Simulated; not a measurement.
# Cu2O2, PBE: a self-consistent calculation at fixed positions

Program: an electronic-structure code (development build), plane waves with its own PAW datasets. The cell matches entry 9014934 of the Crystallography Open Database, at 1.050 times its volume per atom.

## Input

Lengths are in Å, energies in eV and positions fractional. Keys for the starting density, mixing and convergence are left out.

```yaml
crystal:
  lattice:
    - [2.374675, 1.766829, 0.0]
    - [2.374675, -1.766829, 0.0]
    - [0.774579, 0.0, -5.144424]
  atoms:
    - { symbol: Cu, position: [0.5, 0.0, 0.0] }
    - { symbol: Cu, position: [0.0, 0.5, 0.5] }
    - { symbol: O, position: [0.4517, 0.5483, 0.75] }
    - { symbol: O, position: [0.5483, 0.4517, 0.25] }
kpoints:
  mp_grid: { grid: [6, 6, 4], shift: [0.5, 0.5, 0.0] }
magnetization:
  spin_polarized: false
scf:
  occupations: { method: fermi_dirac }
  lower_state_search: "off"
hamiltonian:
  pseudopotentials: { kind: paw }
  xc: pbe
basis:
  ecutwfc: 420
```

## Result

- Free energy: -14382.4708 eV per cell, -3595.6177 eV per atom (its zero depends on the PAW datasets)
- Energy extrapolated to zero smearing: -14382.4361 eV per cell
- Valence electrons: 50
- k-points at the start of the run: 45
- Spin: not polarised

Electrons near each atom are the smooth valence density's integral over a sphere (radii in Å: Cu 1.40, O 0.95). The spheres may overlap, only waves up to 11 Å⁻¹ are summed, and the values aren't ionic charges.

| Atom | Electrons |
|---|---|
| Cu 1 | 18.92 |
| Cu 2 | 18.92 |
| O 3 | 5.63 |
| O 4 | 5.63 |

Long-wave Fourier components of the smooth valence density, as its integral over the cell times exp(-iG·r), in electrons:

| h k l | d, Å | Re | Im |
|---|---|---|---|
| 0 1 0 | 2.824 | -8.05 | 0.00 |
| 1 0 0 | 2.824 | -8.05 | 0.00 |
| 0 1 1 | 2.574 | 24.5 | 0.00 |
| 1 0 1 | 2.574 | -24.5 | 0.00 |
| 0 0 2 | 2.572 | 18.9 | 0.00 |
| 0 1 -1 | 2.387 | 27.9 | 0.00 |
| 1 0 -1 | 2.387 | -27.9 | 0.00 |
| 1 1 0 | 2.348 | -18.2 | 0.00 |
| 0 1 2 | 1.992 | 5.67 | 0.00 |
| 1 0 2 | 1.992 | 5.67 | 0.00 |
| 1 1 2 | 1.879 | -27.1 | 0.00 |
| 0 1 -2 | 1.822 | 4.97 | 0.00 |
| 1 0 -2 | 1.822 | 4.97 | 0.00 |
| 1 -1 0 | 1.767 | -16.5 | 0.00 |

This state isn't known to be the ground state.
